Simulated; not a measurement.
# Rh4B4Sr3, r2SCAN: a self-consistent calculation at fixed positions

Program: an electronic-structure code (development build), plane waves with its own PAW datasets. The system is an isolated atom, molecule or cluster in a periodic box.

## Input

Lengths are in Å, energies in eV and positions fractional. Keys for the starting density, mixing and convergence are left out.

```yaml
crystal:
  lattice:
    - [15.898959, 0.0, 0.0]
    - [0.0, 15.898959, 0.0]
    - [0.0, 0.0, 15.898959]
  atoms:
    - { symbol: Rh, position: [0.5, 0.5, 0.5], spin: 1 }
    - { symbol: B, position: [0.414999812, 0.401029248, 0.5] }
    - { symbol: B, position: [0.578336069, 0.455117915, 0.408337627] }
    - { symbol: Sr, position: [0.578336069, 0.356147163, 0.591662373] }
    - { symbol: B, position: [0.578336069, 0.544882085, 0.591662373] }
    - { symbol: Sr, position: [0.578336069, 0.643852837, 0.408337627] }
    - { symbol: B, position: [0.414999812, 0.598970752, 0.5] }
    - { symbol: Rh, position: [0.656672137, 0.5, 0.316675255], spin: 1 }
    - { symbol: Rh, position: [0.493335881, 0.356147163, 0.408337627], spin: 1 }
    - { symbol: Rh, position: [0.493335881, 0.643852837, 0.591662373], spin: 1 }
    - { symbol: Sr, position: [0.414999812, 0.5, 0.683324745] }
kpoints:
  mp_grid: { grid: [1, 1, 1], shift: [0.0, 0.0, 0.0] }
magnetization:
  spin_polarized: true
scf:
  occupations: { method: fermi_dirac }
hamiltonian:
  pseudopotentials: { kind: paw }
  xc: r2scan
basis:
  ecutwfc: 500
```

## Result

- Free energy: -36939.9298 eV per cell, -3358.1754 eV per atom (its zero depends on the PAW datasets)
- Energy extrapolated to zero smearing: -36939.8390 eV per cell
- Valence electrons: 110
- k-points at the start of the run: 1
- Spin: collinear
- Total spin moment of the cell: about 3.4 μB

Electrons near each atom are the smooth valence density's integral over a sphere (radii in Å: Rh 1.40, B 1.15, Sr 1.40). The spheres may overlap, only waves up to 11 Å⁻¹ are summed, and the values aren't ionic charges. The spin moments are the program's own, from other spheres that don't overlap.

| Atom | Electrons | Spin moment, μB |
|---|---|---|
| Rh 1 | 16.84 | 0.14 |
| B 2 | 2.57 | 0.07 |
| B 3 | 2.86 | 0.00 |
| Sr 4 | 7.99 | 0.01 |
| B 5 | 2.62 | 0.21 |
| Sr 6 | 8.01 | 0.00 |
| B 7 | 2.57 | 0.21 |
| Rh 8 | 16.07 | 0.57 |
| Rh 9 | 16.29 | 0.19 |
| Rh 10 | 16.34 | 0.23 |
| Sr 11 | 7.98 | -0.01 |

Long-wave Fourier components of the smooth valence density, as its integral over the cell times exp(-iG·r), in electrons:

| h k l | d, Å | Re | Im |
|---|---|---|---|
| 0 0 1 | 15.899 | -82.5 | -6.71 |
| 0 1 0 | 15.899 | -86.1 | 0.04 |
| 1 0 0 | 15.899 | -94.7 | 16.4 |
| 0 1 1 | 11.242 | 55.6 | 6.86 |
| 0 1 -1 | 11.242 | 70.4 | -6.94 |
| 1 0 1 | 11.242 | 90.4 | -7.83 |
| 1 0 -1 | 11.242 | 57.1 | -9.87 |
| 1 1 0 | 11.242 | 72.7 | -14.0 |
| 1 -1 0 | 11.242 | 72.9 | -14.0 |
| 1 1 1 | 9.179 | -63.9 | 9.31 |
| 1 1 -1 | 9.179 | -47.6 | 4.85 |
| 1 -1 1 | 9.179 | -80.1 | 2.25 |
| 1 -1 -1 | 9.179 | -31.5 | 11.9 |
| 0 0 2 | 7.949 | 27.4 | 5.36 |

This state isn't known to be the ground state.
